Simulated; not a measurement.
# Y2Pt2O8, a composed functional: a self-consistent calculation at fixed positions

Program: an electronic-structure code (development build), plane waves with its own PAW datasets. The cell is a known structure type with other elements put in, then strained and with its atoms displaced. It was generated, and needn't be a real material.

## Input

Lengths are in Å, energies in eV and positions fractional. Keys for the starting density, mixing and convergence are left out.

```yaml
crystal:
  lattice:
    - [-3.623284, 3.671599, 3.073]
    - [3.659671, -3.727815, 3.178358]
    - [3.557003, 3.661533, -3.136959]
  atoms:
    - { symbol: "Y", position: [0.000928, 0.001269, 0.014352] }
    - { symbol: "Y", position: [0.748261, 0.250571, 0.498039] }
    - { symbol: Pt, position: [0.499642, 0.499209, 0.996883] }
    - { symbol: Pt, position: [0.254695, 0.758599, 0.510056] }
    - { symbol: O, position: [0.518497, 0.335639, 0.177234] }
    - { symbol: O, position: [0.085014, 0.405548, 0.321997] }
    - { symbol: O, position: [0.15977, 0.339041, 0.822213] }
    - { symbol: O, position: [0.077426, 0.759506, 0.671418] }
    - { symbol: O, position: [0.233743, 0.913411, 0.318933] }
    - { symbol: O, position: [0.673242, 0.478917, 0.813772] }
    - { symbol: O, position: [0.60498, 0.923957, 0.691327] }
    - { symbol: O, position: [0.669743, 0.850462, 0.176795] }
kpoints:
  mp_grid: { grid: [4, 4, 4], shift: [0.0, 0.0, 0.0] }
magnetization:
  spin_polarized: false
scf:
  occupations: { method: fermi_dirac }
  lower_state_search: "off"
hamiltonian:
  pseudopotentials: { kind: paw }
  xc: { exchange: { rpw86: 0.16, b88: 0.84 }, correlation: vwn5 }
basis:
  ecutwfc: 420
```

## Result

- Free energy: -37749.9414 eV per cell, -3145.8285 eV per atom (its zero depends on the PAW datasets)
- Energy extrapolated to zero smearing: -37749.8563 eV per cell
- Valence electrons: 106
- k-points at the start of the run: 36
- Spin: not polarised

Electrons near each atom are the smooth valence density's integral over a sphere (radii in Å: Y 1.40, Pt 1.40, O 0.95). The spheres may overlap, only waves up to 11 Å⁻¹ are summed, and the values aren't ionic charges.

| Atom | Electrons |
|---|---|
| Y 1 | 8.81 |
| Y 2 | 8.82 |
| Pt 3 | 19.74 |
| Pt 4 | 19.84 |
| O 5 | 5.94 |
| O 6 | 5.93 |
| O 7 | 6.01 |
| O 8 | 6.08 |
| O 9 | 5.93 |
| O 10 | 5.92 |
| O 11 | 5.94 |
| O 12 | 5.95 |

Long-wave Fourier components of the smooth valence density, as its integral over the cell times exp(-iG·r), in electrons:

| h k l | d, Å | Re | Im |
|---|---|---|---|
| 1 -1 0 | 5.190 | -0.49 | -0.74 |
| 0 0 1 | 5.097 | 0.12 | 0.52 |
| 0 1 -1 | 4.798 | -8.51 | -8.00 |
| 0 1 0 | 4.751 | -8.26 | 8.30 |
| 1 0 0 | 4.716 | -8.82 | -8.20 |
| 1 0 -1 | 4.698 | -9.35 | 10.1 |
| 1 -1 1 | 3.666 | 44.1 | -0.20 |
| 1 -1 -1 | 3.608 | 43.6 | 2.09 |
| 1 1 -1 | 3.125 | 0.08 | 1.06 |
| 1 -2 1 | 2.938 | -12.0 | -12.3 |
| 1 -2 0 | 2.912 | -12.7 | 12.8 |
| 0 1 -2 | 2.892 | -13.6 | 13.5 |
| 2 -1 0 | 2.888 | -11.7 | 11.8 |
| 2 -1 -1 | 2.870 | -12.2 | -12.3 |

This state isn't known to be the ground state.
